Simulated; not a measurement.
# NiOsO2, PBEsol: a self-consistent calculation at fixed positions

Program: an electronic-structure code (development build), plane waves with its own PAW datasets. The cell is a known structure type with other elements put in, at an estimated volume. It was generated, and needn't be a real material.

## Input

Lengths are in Å, energies in eV and positions fractional. Keys for the starting density, mixing and convergence are left out.

```yaml
crystal:
  lattice:
    - [2.78447608, 0.0, 0.0]
    - [-1.39223854, 2.41142885, 0.0]
    - [0.0, -1.60761625, 5.80138407]
  atoms:
    - { symbol: Ni, position: [0.5, 0.0, 0.5], spin: 2, spin_axis: [1.0, 0.0, 0.0] }
    - { symbol: Os, position: [0.0, 0.0, 0.0], spin: 2, spin_axis: [1.0, 0.0, 0.0] }
    - { symbol: O, position: [0.1155, 0.231, 0.3465] }
    - { symbol: O, position: [0.8845, 0.769, 0.6535] }
kpoints:
  mp_grid: { grid: [7, 8, 3], shift: [0.0, 0.0, 0.5] }
magnetization:
  noncollinear: true
  spin_orbit: false
  spin_spiral: { q: [0.249, -0.056, -0.246] }
scf:
  occupations: { method: gaussian, width: 0.0206 }
hamiltonian:
  pseudopotentials: { kind: paw }
  xc: pbesol
basis:
  ecutwfc: 420
```

## Result

- Free energy: -18174.5513 eV per cell, -4543.6378 eV per atom (its zero depends on the PAW datasets)
- Energy extrapolated to zero smearing: -18174.5509 eV per cell
- Valence electrons: 46
- k-points at the start of the run: 85
- Spin: spinor wavefunctions

Electrons near each atom are the smooth valence density's integral over a sphere (radii in Å: Ni 1.38, Os 1.40, O 0.95). The spheres may overlap, only waves up to 11 Å⁻¹ are summed, and the values aren't ionic charges. The spin moments are the program's own, under a smooth weight round each atom that overlaps its neighbours', so an atom can show some of a neighbour's spin and they needn't add up to the total. Each is in the spiral's frame at its atom.

| Atom | Electrons | Spin moment (x, y, z), μB |
|---|---|---|
| Ni 1 | 19.69 | 0.01, 0.00, 0.00 |
| Os 2 | 14.94 | 0.00, 0.00, 0.00 |
| O 3 | 5.82 | 0.00, 0.00, 0.00 |
| O 4 | 5.82 | 0.00, 0.00, 0.00 |

Long-wave Fourier components of the smooth valence density, as its integral over the cell times exp(-iG·r), in electrons:

| h k l | d, Å | Re | Im |
|---|---|---|---|
| 0 0 1 | 5.801 | -9.15 | 0.00 |
| 0 0 2 | 2.901 | 19.1 | 0.00 |
| 0 1 -1 | 2.389 | 0.28 | 0.00 |
| 1 0 0 | 2.389 | 0.29 | 0.00 |
| 1 -1 0 | 2.389 | 0.28 | 0.00 |
| 0 1 0 | 2.324 | 19.0 | 0.00 |
| 1 0 -1 | 2.324 | 19.0 | 0.00 |
| 1 -1 1 | 2.324 | 19.0 | 0.00 |
| 1 -1 -1 | 2.109 | 10.3 | 0.00 |
| 1 0 1 | 2.109 | 10.3 | 0.00 |
| 0 1 -2 | 2.109 | 10.2 | 0.00 |
| 1 -1 2 | 1.982 | -10.6 | 0.00 |
| 0 1 1 | 1.982 | -10.6 | 0.00 |
| 1 0 -2 | 1.982 | -10.6 | 0.00 |

This state isn't known to be the ground state.
